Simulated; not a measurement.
# Os4F8, BLYP: a self-consistent calculation at fixed positions

Program: an electronic-structure code (development build), plane waves with its own PAW datasets. The cell is a known structure type with other elements put in, then strained and with its atoms displaced. It was generated, and needn't be a real material.

## Input

Lengths are in Å, energies in eV and positions fractional. Keys for the starting density, mixing and convergence are left out.

```yaml
crystal:
  lattice:
    - [4.733723, 0.000889, -0.013784]
    - [0.000889, 4.732197, 0.008108]
    - [-0.013784, 0.008108, 4.72752]
  atoms:
    - { symbol: Os, position: [0.009761, 0.01893, 0.00252] }
    - { symbol: Os, position: [0.506007, 0.012453, 0.486549] }
    - { symbol: Os, position: [0.516795, 0.51753, 0.997328] }
    - { symbol: Os, position: [0.003265, 0.485195, 0.521304] }
    - { symbol: F, position: [0.379257, 0.380726, 0.412488] }
    - { symbol: F, position: [0.117406, 0.622171, 0.886734] }
    - { symbol: F, position: [0.881279, 0.1071, 0.629586] }
    - { symbol: F, position: [0.599338, 0.890057, 0.108749] }
    - { symbol: F, position: [0.599398, 0.611724, 0.623853] }
    - { symbol: F, position: [0.881846, 0.379417, 0.119924] }
    - { symbol: F, position: [0.124375, 0.888135, 0.396911] }
    - { symbol: F, position: [0.37887, 0.114822, 0.871843] }
kpoints:
  mp_grid: { grid: [4, 4, 4], shift: [0.5, 0.5, 0.5] }
magnetization:
  spin_polarized: false
scf:
  occupations: { method: fermi_dirac }
  lower_state_search: "off"
hamiltonian:
  pseudopotentials: { kind: paw }
  xc: blyp
total_charge: 1
basis:
  ecutwfc: 420
```

## Result

- Free energy: -52114.7111 eV per cell, -4342.8926 eV per atom (its zero depends on the PAW datasets)
- Energy extrapolated to zero smearing: -52114.6221 eV per cell
- Valence electrons: 119
- k-points at the start of the run: 32
- Spin: not polarised

Electrons near each atom are the smooth valence density's integral over a sphere (radii in Å: Os 1.40, F 0.96). The spheres may overlap, only waves up to 11 Å⁻¹ are summed, and the values aren't ionic charges.

| Atom | Electrons |
|---|---|
| Os 1 | 15.60 |
| Os 2 | 15.72 |
| Os 3 | 15.59 |
| Os 4 | 15.47 |
| F 5 | 6.96 |
| F 6 | 6.91 |
| F 7 | 6.97 |
| F 8 | 6.95 |
| F 9 | 6.94 |
| F 10 | 6.95 |
| F 11 | 6.89 |
| F 12 | 6.92 |

Long-wave Fourier components of the smooth valence density, as its integral over the cell times exp(-iG·r), in electrons:

| h k l | d, Å | Re | Im |
|---|---|---|---|
| 1 0 0 | 4.734 | -0.88 | -0.69 |
| 0 1 0 | 4.732 | 0.77 | -2.42 |
| 0 0 1 | 4.727 | -0.42 | 2.86 |
| 1 0 -1 | 3.355 | 0.15 | 0.32 |
| 0 1 1 | 3.350 | 0.23 | -0.16 |
| 1 1 0 | 3.347 | 0.57 | -3.98 |
| 1 -1 0 | 3.346 | -0.52 | 1.53 |
| 0 1 -1 | 3.339 | 0.32 | 4.44 |
| 1 0 1 | 3.335 | 1.08 | 2.73 |
| 1 -1 -1 | 2.740 | 15.4 | -1.03 |
| 1 1 -1 | 2.734 | 16.9 | -5.10 |
| 1 1 1 | 2.730 | 14.8 | -4.13 |
| 1 -1 1 | 2.723 | 14.8 | 1.93 |
| 2 0 0 | 2.367 | 32.0 | -2.64 |

This state isn't known to be the ground state.
